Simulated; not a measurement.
# Na6Al2P4, r2SCAN: a self-consistent calculation at fixed positions

Program: an electronic-structure code (development build), plane waves with its own PAW datasets. The cell matches entry 8103898 of the Crystallography Open Database, at 1.016 times its volume per atom.

## Input

Lengths are in Å, energies in eV and positions fractional. Keys for the starting density, mixing and convergence are left out.

```yaml
crystal:
  lattice:
    - [0.0, 0.0, 6.108967]
    - [6.808629, 0.0, 0.0]
    - [3.404314, 6.631703, -3.054484]
  atoms:
    - { symbol: Na, position: [0.25, 0.5, 0.0] }
    - { symbol: Na, position: [0.75, 0.5, 0.0] }
    - { symbol: Al, position: [0.25, 0.0, 0.0] }
    - { symbol: Al, position: [0.75, 0.0, 0.0] }
    - { symbol: P, position: [0.10055, 0.09575, 0.2011] }
    - { symbol: P, position: [0.89945, 0.90425, 0.7989] }
    - { symbol: P, position: [0.39945, 0.29685, 0.7989] }
    - { symbol: P, position: [0.60055, 0.70315, 0.2011] }
    - { symbol: Na, position: [0.30794, 0.00409, 0.61588] }
    - { symbol: Na, position: [0.69206, 0.99591, 0.38412] }
    - { symbol: Na, position: [0.19206, 0.61997, 0.38412] }
    - { symbol: Na, position: [0.80794, 0.38003, 0.61588] }
kpoints:
  mp_grid: { grid: [3, 3, 3], shift: [0.0, 0.0, 0.0] }
magnetization:
  spin_polarized: false
scf:
  occupations: { method: cold, width: 0.0515 }
  lower_state_search: "off"
hamiltonian:
  pseudopotentials: { kind: paw }
  xc: r2scan
basis:
  ecutwfc: 500
```

## Result

- Free energy: -13056.9966 eV per cell, -1088.0830 eV per atom (its zero depends on the PAW datasets)
- Energy extrapolated to zero smearing: -13056.9966 eV per cell
- Valence electrons: 80
- k-points at the start of the run: 8
- Spin: not polarised

Electrons near each atom are the smooth valence density's integral over a sphere (radii in Å: Na 1.40, Al 1.40, P 1.39). The spheres may overlap, only waves up to 11 Å⁻¹ are summed, and the values aren't ionic charges.

| Atom | Electrons |
|---|---|
| Na 1 | 8.33 |
| Na 2 | 8.33 |
| Al 3 | 2.22 |
| Al 4 | 2.22 |
| P 5 | 4.57 |
| P 6 | 4.57 |
| P 7 | 4.57 |
| P 8 | 4.57 |
| Na 9 | 8.24 |
| Na 10 | 8.24 |
| Na 11 | 8.24 |
| Na 12 | 8.24 |

Long-wave Fourier components of the smooth valence density, as the integral over the cell of the density times exp(-iG·r), in electrons:

| h k l | d, Å | Re | Im |
|---|---|---|---|
| 0 0 1 | 6.632 | 1.36 | 0.00 |
| 0 1 0 | 6.057 | -3.47 | 0.00 |
| 0 1 1 | 6.057 | -3.47 | 0.00 |
| 1 -1 -2 | 3.750 | 7.58 | 0.00 |
| 1 -1 0 | 3.750 | -7.58 | 0.00 |
| 1 1 1 | 3.750 | 7.58 | 0.00 |
| 1 1 -1 | 3.750 | -7.58 | 0.00 |
| 0 1 -1 | 3.708 | -23.6 | 0.00 |
| 0 1 2 | 3.708 | -23.6 | 0.00 |
| 0 2 1 | 3.404 | -11.7 | 0.00 |
| 0 0 2 | 3.316 | 11.1 | 0.00 |
| 2 0 -1 | 3.054 | 20.1 | 0.00 |
| 0 2 0 | 3.029 | 26.6 | 0.00 |
| 0 2 2 | 3.029 | 26.6 | 0.00 |

This state isn't known to be the ground state.
